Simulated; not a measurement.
# Tl2F6NaCr, r2SCAN +U: a self-consistent calculation at fixed positions

Program: an electronic-structure code (development build), plane waves with its own PAW datasets. The cell is a known structure type with other elements put in, then strained and with its atoms displaced. It was generated, and needn't be a real material.

## Input

Lengths are in Å, energies in eV and positions fractional. Keys for the starting density, mixing and convergence are left out.

```yaml
crystal:
  lattice:
    - [-0.004465, 4.286311, 4.264108]
    - [4.307809, -0.010793, 4.270435]
    - [4.31287, 4.297701, -0.015854]
  atoms:
    - { symbol: Tl, position: [0.261667, 0.247698, 0.251811] }
    - { symbol: Tl, position: [0.737623, 0.748379, 0.756584] }
    - { symbol: F, position: [0.758487, 0.239906, 0.236171] }
    - { symbol: F, position: [0.245853, 0.755737, 0.240607] }
    - { symbol: F, position: [0.246276, 0.749216, 0.772504] }
    - { symbol: F, position: [0.762029, 0.23968, 0.761189] }
    - { symbol: F, position: [0.236067, 0.233808, 0.768942] }
    - { symbol: F, position: [0.767156, 0.757391, 0.231209] }
    - { symbol: Na, position: [0.502316, 0.490291, 0.511307] }
    - { symbol: Cr, position: [0.018285, 0.001264, 0.986432], spin: 3.0 }
kpoints:
  mp_grid: { grid: [4, 4, 4], shift: [0.5, 0.5, 0.5] }
magnetization:
  spin_polarized: true
scf:
  occupations: { method: fermi_dirac }
hamiltonian:
  pseudopotentials: { kind: paw }
  xc: r2scan
  hubbard:
    projectors: all-electron-ortho-atomic
    sites:
      - { species: Cr, l: d, u_eff: 6.82 }
      - { species: F, l: p, u_eff: 0.0 }
    v: [{ species: [Cr, F], l: [d, p], v: 0.3, r_cut: 2.311 }]
total_charge: 2
basis:
  ecutwfc: 500
```

## Result

- Free energy: -32659.7350 eV per cell, -3265.9735 eV per atom (its zero depends on the PAW datasets)
- Energy extrapolated to zero smearing: -32659.6733 eV per cell
- Valence electrons: 89
- k-points at the start of the run: 32
- Spin: collinear
- Total spin moment of the cell: about 1.9 μB

Electrons near each atom are the smooth valence density's integral over a sphere (radii in Å: Tl 1.40, F 0.96, Na 1.40, Cr 1.40). The spheres may overlap, only waves up to 11 Å⁻¹ are summed, and the values aren't ionic charges. The spin moments are the program's own, from other spheres that don't overlap.

| Atom | Electrons | Spin moment, μB |
|---|---|---|
| Tl 1 | 10.73 | -0.20 |
| Tl 2 | 10.73 | -0.20 |
| F 3 | 6.61 | -0.11 |
| F 4 | 6.62 | -0.10 |
| F 5 | 6.64 | -0.09 |
| F 6 | 6.62 | -0.10 |
| F 7 | 6.67 | -0.07 |
| F 8 | 6.60 | -0.12 |
| Na 9 | 8.46 | 0.00 |
| Cr 10 | 13.03 | 2.49 |

Long-wave Fourier components of the smooth valence density, as its integral over the cell times exp(-iG·r), in electrons:

| h k l | d, Å | Re | Im |
|---|---|---|---|
| 0 0 1 | 4.972 | 7.68 | 1.45 |
| 0 1 0 | 4.964 | 5.60 | -0.51 |
| 1 0 0 | 4.954 | 4.42 | -1.21 |
| 1 1 1 | 4.947 | 7.57 | -0.25 |
| 0 1 1 | 4.313 | 12.9 | 1.39 |
| 1 0 1 | 4.297 | 12.9 | -0.81 |
| 1 1 0 | 4.275 | 13.0 | -1.35 |
| 1 1 2 | 3.044 | 19.0 | 0.07 |
| 1 -1 0 | 3.044 | 18.7 | -1.07 |
| 1 0 -1 | 3.039 | 18.8 | -1.30 |
| 0 1 -1 | 3.039 | 18.8 | 0.72 |
| 1 2 1 | 3.033 | 18.8 | -0.96 |
| 2 1 1 | 3.023 | 18.6 | -1.67 |
| 0 1 2 | 2.601 | 1.35 | 1.98 |

This state isn't known to be the ground state.
